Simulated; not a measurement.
# CH3F, PBE: a self-consistent calculation at fixed positions

Program: an electronic-structure code (development build), plane waves with its own PAW datasets. The system is an isolated atom, molecule or cluster in a periodic box.

## Input

Lengths are in Å, energies in eV and positions fractional. Keys for the starting density, mixing and convergence are left out.

```yaml
crystal:
  lattice:
    - [10.370821, 0.0, 0.0]
    - [0.0, 10.018594, 0.0]
    - [0.0, 0.0, 10.11686]
  atoms:
    - { symbol: C, position: [0.487436705, 0.487094165, 0.484765834] }
    - { symbol: H, position: [0.410953097, 0.429355476, 0.489684527] }
    - { symbol: H, position: [0.454853623, 0.574598909, 0.427687102] }
    - { symbol: H, position: [0.524446569, 0.525137173, 0.578730864] }
    - { symbol: F, position: [0.589046903, 0.425401091, 0.421269136] }
kpoints:
  mp_grid: { grid: [1, 1, 1], shift: [0.0, 0.0, 0.0] }
magnetization:
  spin_polarized: false
scf:
  occupations: { method: fermi_dirac }
  lower_state_search: "off"
hamiltonian:
  pseudopotentials: { kind: paw }
  xc: pbe
basis:
  ecutwfc: 420
```

## Result

- Free energy: -1106.6360 eV per cell, -221.3272 eV per atom (its zero depends on the PAW datasets)
- Energy extrapolated to zero smearing: -1106.6360 eV per cell
- Valence electrons: 14
- k-points at the start of the run: 1
- Spin: not polarised

Electrons near each atom are the smooth valence density's integral over a sphere (radii in Å: C 1.06, H 0.66, F 0.96). The spheres may overlap, only waves up to 11 Å⁻¹ are summed, and the values aren't ionic charges.

| Atom | Electrons |
|---|---|
| C 1 | 4.93 |
| H 2 | 1.03 |
| H 3 | 0.87 |
| H 4 | 0.88 |
| F 5 | 6.82 |

Long-wave Fourier components of the smooth valence density, as its integral over the cell times exp(-iG·r), in electrons:

| h k l | d, Å | Re | Im |
|---|---|---|---|
| 1 0 0 | 10.371 | -12.3 | 2.84 |
| 0 0 1 | 10.117 | -12.5 | -3.72 |
| 0 1 0 | 10.019 | -12.5 | -3.30 |
| 1 0 1 | 7.242 | 12.5 | 0.75 |
| 1 0 -1 | 7.242 | 9.42 | -5.44 |
| 1 1 0 | 7.205 | 12.5 | 0.26 |
| 1 -1 0 | 7.205 | 9.50 | -5.14 |
| 0 1 1 | 7.119 | 9.76 | 6.10 |
| 0 1 -1 | 7.119 | 12.6 | -0.33 |
| 1 1 1 | 5.869 | -11.3 | -3.83 |
| 1 1 -1 | 5.869 | -11.0 | 3.13 |
| 1 -1 1 | 5.869 | -11.0 | 2.51 |
| 1 -1 -1 | 5.869 | -6.09 | 6.25 |
| 2 0 0 | 5.185 | 7.92 | -4.38 |

This state isn't known to be the ground state.
